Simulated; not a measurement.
# TaS2Pb, PBE: a self-consistent calculation at fixed positions

Program: an electronic-structure code (development build), plane waves with its own PAW datasets. The cell is a known structure type with other elements put in, then strained and with its atoms displaced. It was generated, and needn't be a real material.

## Input

Lengths are in Å, energies in eV and positions fractional. Keys for the starting density, mixing and convergence are left out.

```yaml
crystal:
  lattice:
    - [3.262018, 0.055783, 0.031078]
    - [-1.5827, 2.733743, -0.026662]
    - [0.084469, -0.034909, 8.894]
  atoms:
    - { symbol: Ta, position: [0.329036, 0.692668, 0.508755] }
    - { symbol: S, position: [0.001877, 0.015513, 0.308572] }
    - { symbol: S, position: [0.980248, 0.996173, 0.703935] }
    - { symbol: Pb, position: [0.98724, 0.981259, 0.009418] }
kpoints:
  mp_grid: { grid: [6, 6, 2], shift: [0.5, 0.5, 0.5] }
magnetization:
  spin_polarized: false
scf:
  occupations: { method: fermi_dirac }
  lower_state_search: "off"
hamiltonian:
  pseudopotentials: { kind: paw }
  xc: pbe
basis:
  ecutwfc: 420
```

## Result

- Free energy: -23645.4381 eV per cell, -5911.3595 eV per atom (its zero depends on the PAW datasets)
- Energy extrapolated to zero smearing: -23645.4177 eV per cell
- Valence electrons: 39
- k-points at the start of the run: 36
- Spin: not polarised

Electrons near each atom are the smooth valence density's integral over a sphere (radii in Å: Ta 1.40, S 1.32, Pb 1.40). The spheres may overlap, only waves up to 11 Å⁻¹ are summed, and the values aren't ionic charges.

| Atom | Electrons |
|---|---|
| Ta 1 | 11.19 |
| S 2 | 5.46 |
| S 3 | 5.48 |
| Pb 4 | 12.08 |

Long-wave Fourier components of the smooth valence density, as the integral over the cell of the density times exp(-iG·r), in electrons:

| h k l | d, Å | Re | Im |
|---|---|---|---|
| 0 0 1 | 8.893 | -2.60 | 0.03 |
| 0 0 2 | 4.446 | 12.7 | -1.70 |
| 0 0 3 | 2.964 | 5.34 | -0.76 |
| 1 0 0 | 2.851 | 8.85 | -4.55 |
| 1 -1 0 | 2.765 | 7.41 | 4.58 |
| 0 1 0 | 2.760 | 9.11 | 6.11 |
| 1 0 1 | 2.725 | 8.05 | 5.01 |
| 1 0 -1 | 2.705 | 7.93 | 5.96 |
| 1 -1 1 | 2.656 | 8.53 | -5.06 |
| 0 1 -1 | 2.643 | 7.51 | -3.90 |
| 0 1 1 | 2.630 | 6.53 | -4.71 |
| 1 -1 -1 | 2.626 | 8.96 | -3.92 |
| 1 0 2 | 2.414 | 0.55 | -4.09 |
| 1 0 -2 | 2.386 | 1.16 | -3.59 |

This state isn't known to be the ground state.
